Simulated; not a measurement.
# Au4Br4, a composed functional: a self-consistent calculation at fixed positions

Program: an electronic-structure code (development build), plane waves with its own PAW datasets. The cell is a known structure type with other elements put in, then strained and with its atoms displaced. It was generated, and needn't be a real material.

## Input

Lengths are in Å, energies in eV and positions fractional. Keys for the starting density, mixing and convergence are left out.

```yaml
crystal:
  lattice:
    - [3.917345, -0.054604, 0.085759]
    - [-0.054604, 4.069581, -0.032841]
    - [0.270682, -0.103657, 12.338655]
  atoms:
    - { symbol: Au, position: [0.984709, 0.003575, 0.004616] }
    - { symbol: Au, position: [0.46769, 0.959241, 0.516] }
    - { symbol: Au, position: [0.497828, 0.514243, 0.001754] }
    - { symbol: Au, position: [0.989705, 0.481898, 0.48626] }
    - { symbol: Br, position: [0.249597, 0.250678, 0.157928] }
    - { symbol: Br, position: [0.268633, 0.250347, 0.652026] }
    - { symbol: Br, position: [0.727257, 0.721541, 0.349142] }
    - { symbol: Br, position: [0.752173, 0.739088, 0.848741] }
kpoints:
  mp_grid: { grid: [5, 5, 2], shift: [0.5, 0.0, 0.5] }
magnetization:
  spin_polarized: false
scf:
  occupations: { method: fermi_dirac }
  lower_state_search: "off"
hamiltonian:
  pseudopotentials: { kind: paw }
  xc: { exchange: r2scan, correlation: pbe }
basis:
  ecutwfc: 500
```

## Result

- Free energy: -63816.2067 eV per cell, -7977.0258 eV per atom (its zero depends on the PAW datasets)
- Energy extrapolated to zero smearing: -63816.2067 eV per cell
- Valence electrons: 104
- k-points at the start of the run: 25
- Spin: not polarised

Electrons near each atom are the smooth valence density's integral over a sphere (radii in Å: Au 1.40, Br 1.40). The spheres may overlap, only waves up to 11 Å⁻¹ are summed, and the values aren't ionic charges.

| Atom | Electrons |
|---|---|
| Au 1 | 18.02 |
| Au 2 | 18.19 |
| Au 3 | 18.11 |
| Au 4 | 18.03 |
| Br 5 | 6.31 |
| Br 6 | 6.48 |
| Br 7 | 6.38 |
| Br 8 | 6.39 |

Long-wave Fourier components of the smooth valence density, as its integral over the cell times exp(-iG·r), in electrons:

| h k l | d, Å | Re | Im |
|---|---|---|---|
| 0 0 1 | 12.329 | -0.06 | -0.60 |
| 0 0 2 | 6.164 | 58.6 | -1.61 |
| 0 0 3 | 4.110 | 0.96 | -0.70 |
| 0 1 0 | 4.068 | -1.39 | 2.88 |
| 1 0 0 | 3.913 | -0.78 | -0.77 |
| 0 1 -1 | 3.881 | 1.32 | -3.55 |
| 0 1 1 | 3.845 | 0.08 | 1.83 |
| 1 0 1 | 3.778 | 0.54 | 0.45 |
| 1 0 -1 | 3.684 | 0.02 | 5.74 |
| 0 1 -2 | 3.420 | 12.0 | 8.99 |
| 0 1 2 | 3.371 | -11.9 | -2.96 |
| 1 0 2 | 3.371 | -12.8 | 3.88 |
| 1 0 -2 | 3.241 | 13.0 | -4.45 |
| 0 0 4 | 3.082 | 37.1 | -2.12 |

This state isn't known to be the ground state.
